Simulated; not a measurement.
# BFH2, B3LYP: a self-consistent calculation at fixed positions

Program: an electronic-structure code (development build), plane waves with its own PAW datasets. The system is an isolated atom, molecule or cluster in a periodic box.

## Input

Lengths are in Å, energies in eV and positions fractional. Keys for the starting density, mixing and convergence are left out.

```yaml
crystal:
  lattice:
    - [13.435496, 0.0, 0.0]
    - [0.0, 13.435496, 0.0]
    - [0.0, 0.0, 13.435496]
  atoms:
    - { symbol: B, position: [0.5, 0.5, 0.5] }
    - { symbol: F, position: [0.594447664, 0.5, 0.538800688] }
    - { symbol: H, position: [0.462155899, 0.565547905, 0.531093986] }
    - { symbol: H, position: [0.462155899, 0.434452095, 0.531093986] }
kpoints:
  mp_grid: { grid: [1, 1, 1], shift: [0, 0, 0] }
magnetization:
  spin_polarized: false
scf:
  occupations: { method: fermi_dirac }
hamiltonian:
  pseudopotentials: { kind: paw }
  xc: b3lyp
basis:
  ecutwfc: 420
```

## Result

- Free energy: -998.8070 eV per cell, -249.7017 eV per atom (its zero depends on the PAW datasets)
- Valence electrons: 12
- k-points at the start of the run: 1
- Spin: not polarised

Electrons near each atom are the smooth valence density's integral over a sphere (radii in Å: B 1.15, F 0.96, H 0.66). The spheres may overlap, only waves up to 11 Å⁻¹ are summed, and the values aren't ionic charges.

| Atom | Electrons |
|---|---|
| B 1 | 4.09 |
| F 2 | 6.80 |
| H 3 | 0.88 |
| H 4 | 0.88 |

Long-wave Fourier components of the smooth valence density, as its integral over the cell times exp(-iG·r), in electrons:

| h k l | d, Å | Re | Im |
|---|---|---|---|
| 0 0 1 | 13.435 | -11.5 | 2.17 |
| 0 1 0 | 13.435 | -11.6 | 0.00 |
| 1 0 0 | 13.435 | -10.5 | 3.47 |
| 0 1 1 | 9.500 | 11.1 | -2.10 |
| 0 1 -1 | 9.500 | 11.1 | 2.10 |
| 1 0 1 | 9.500 | 9.17 | -5.14 |
| 1 0 -1 | 9.500 | 10.9 | -1.48 |
| 1 1 0 | 9.500 | 10.0 | -3.46 |
| 1 -1 0 | 9.500 | 10.0 | -3.46 |
| 1 1 1 | 7.757 | -8.78 | 5.08 |
| 1 1 -1 | 7.757 | -10.5 | 1.53 |
| 1 -1 1 | 7.757 | -8.78 | 5.08 |
| 1 -1 -1 | 7.757 | -10.5 | 1.53 |
| 0 0 2 | 6.718 | 10.2 | -4.02 |

This state isn't known to be the ground state.
